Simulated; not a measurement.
# YC2, a composed functional: a self-consistent calculation at fixed positions

Program: an electronic-structure code (development build), plane waves with its own PAW datasets. The cell matches entry 1532420 of the Crystallography Open Database, at 1.004 times its volume per atom.

## Input

Lengths are in Å, energies in eV and positions fractional. Keys for the starting density, mixing and convergence are left out.

```yaml
crystal:
  lattice:
    - [0.0, 3.681398, 0.0]
    - [3.681398, 0.0, 0.0]
    - [1.840699, 1.840699, -3.097717]
  atoms:
    - { symbol: "Y", position: [0.0, 0.0, 0.0] }
    - { symbol: C, position: [0.3951, 0.3951, 0.2098] }
    - { symbol: C, position: [0.6049, 0.6049, 0.7902] }
kpoints:
  mp_grid: { grid: [6, 6, 6], shift: [0.0, 0.0, 0.0] }
magnetization:
  spin_polarized: false
scf:
  occupations: { method: methfessel_paxton, width: 0.0345 }
  lower_state_search: "off"
hamiltonian:
  pseudopotentials: { kind: paw }
  xc: { exchange: r2scan, correlation: pbe }
basis:
  ecutwfc: 500
```

## Result

- Free energy: -4363.9467 eV per cell, -1454.6489 eV per atom (its zero depends on the PAW datasets)
- Energy extrapolated to zero smearing: -4363.9466 eV per cell
- Valence electrons: 19
- k-points at the start of the run: 30
- Spin: not polarised

Electrons near each atom are the smooth valence density's integral over a sphere (radii in Å: Y 1.40, C 1.06). The spheres may overlap, only waves up to 11 Å⁻¹ are summed, and the values aren't ionic charges.

| Atom | Electrons |
|---|---|
| Y 1 | 8.87 |
| C 2 | 4.26 |
| C 3 | 4.26 |

Long-wave Fourier components of the smooth valence density, as its integral over the cell times exp(-iG·r), in electrons:

| h k l | d, Å | Re | Im |
|---|---|---|---|
| 0 1 0 | 3.165 | 1.60 | 0.00 |
| 0 1 1 | 3.165 | 1.60 | 0.00 |
| 1 0 0 | 3.165 | 1.60 | 0.00 |
| 1 0 1 | 3.165 | 1.60 | 0.00 |
| 0 0 1 | 3.098 | 6.34 | 0.00 |
| 1 1 1 | 2.603 | 8.53 | 0.00 |
| 1 -1 0 | 2.603 | 8.53 | 0.00 |
| 1 1 0 | 1.993 | 3.40 | 0.00 |
| 1 1 2 | 1.993 | 3.40 | 0.00 |
| 1 -1 1 | 1.993 | 3.40 | 0.00 |
| 1 -1 -1 | 1.993 | 3.40 | 0.00 |
| 0 2 1 | 1.841 | 4.33 | 0.00 |
| 2 0 1 | 1.841 | 4.33 | 0.00 |
| 0 1 2 | 1.801 | 2.84 | 0.00 |

This state isn't known to be the ground state.
